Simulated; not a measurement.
# Rb2O2, a composed functional: a self-consistent calculation at fixed positions

Program: an electronic-structure code (development build), plane waves with its own PAW datasets. The cell is a known structure type with other elements put in, at an estimated volume. It was generated, and needn't be a real material.

## Input

Lengths are in Å, energies in eV and positions fractional. Keys for the starting density, mixing and convergence are left out.

```yaml
crystal:
  lattice:
    - [4.40013, 0.0, 0.0]
    - [0.0, 4.40013, 0.0]
    - [0.0, 0.0, 5.560162]
  atoms:
    - { symbol: Rb, position: [0.0, 0.5, 0.23851] }
    - { symbol: Rb, position: [0.5, 0.0, 0.76149] }
    - { symbol: O, position: [0.0, 0.0, 0.0] }
    - { symbol: O, position: [0.5, 0.5, 0.0] }
kpoints:
  mp_grid: { grid: [3, 3, 2], shift: [0, 0, 0] }
magnetization:
  spin_polarized: false
scf:
  occupations: { method: fermi_dirac, width: 0.0818 }
hamiltonian:
  pseudopotentials: { kind: paw }
  xc:
    exchange: pbe
    correlation: pbe
    exx: [{ coeff: 0.161, omega: 0.676 }, { coeff: 0.138 }]
basis:
  ecutwfc: 420
```

## Result

The hybrid ran on the mesh above. Its free energy and density were then corrected to a 4×4×3 mesh, by adding the change that a PBE run showed between the two meshes.

- Free energy: -7666.8749 eV per cell, -1916.7187 eV per atom (its zero depends on the PAW datasets)
- Valence electrons: 30
- k-points at the start of the run: 6
- Spin: not polarised

Electrons near each atom are the smooth valence density's integral over a sphere (radii in Å: Rb 1.40, O 0.95). The spheres may overlap, only waves up to 11 Å⁻¹ are summed, and the values aren't ionic charges.

| Atom | Electrons |
|---|---|
| Rb 1 | 7.55 |
| Rb 2 | 7.55 |
| O 3 | 5.38 |
| O 4 | 5.38 |

Long-wave Fourier components of the smooth valence density, as its integral over the cell times exp(-iG·r), in electrons:

| h k l | d, Å | Re | Im |
|---|---|---|---|
| 0 0 1 | 5.560 | 12.5 | 0.00 |
| 0 1 1 | 3.450 | 0.00 | 9.87 |
| 0 1 -1 | 3.450 | 0.00 | -9.87 |
| 1 0 1 | 3.450 | 0.00 | -9.87 |
| 1 0 -1 | 3.450 | 0.00 | 9.87 |
| 1 1 0 | 3.111 | 0.41 | 0.00 |
| 1 -1 0 | 3.111 | 0.41 | 0.00 |
| 0 0 2 | 2.780 | 0.69 | 0.00 |
| 1 1 1 | 2.715 | 7.86 | 0.00 |
| 1 1 -1 | 2.715 | 7.86 | 0.00 |
| 1 -1 1 | 2.715 | 7.86 | 0.00 |
| 1 -1 -1 | 2.715 | 7.86 | 0.00 |
| 0 1 2 | 2.350 | 0.00 | 0.57 |
| 0 1 -2 | 2.350 | 0.00 | -0.57 |

This state isn't known to be the ground state.
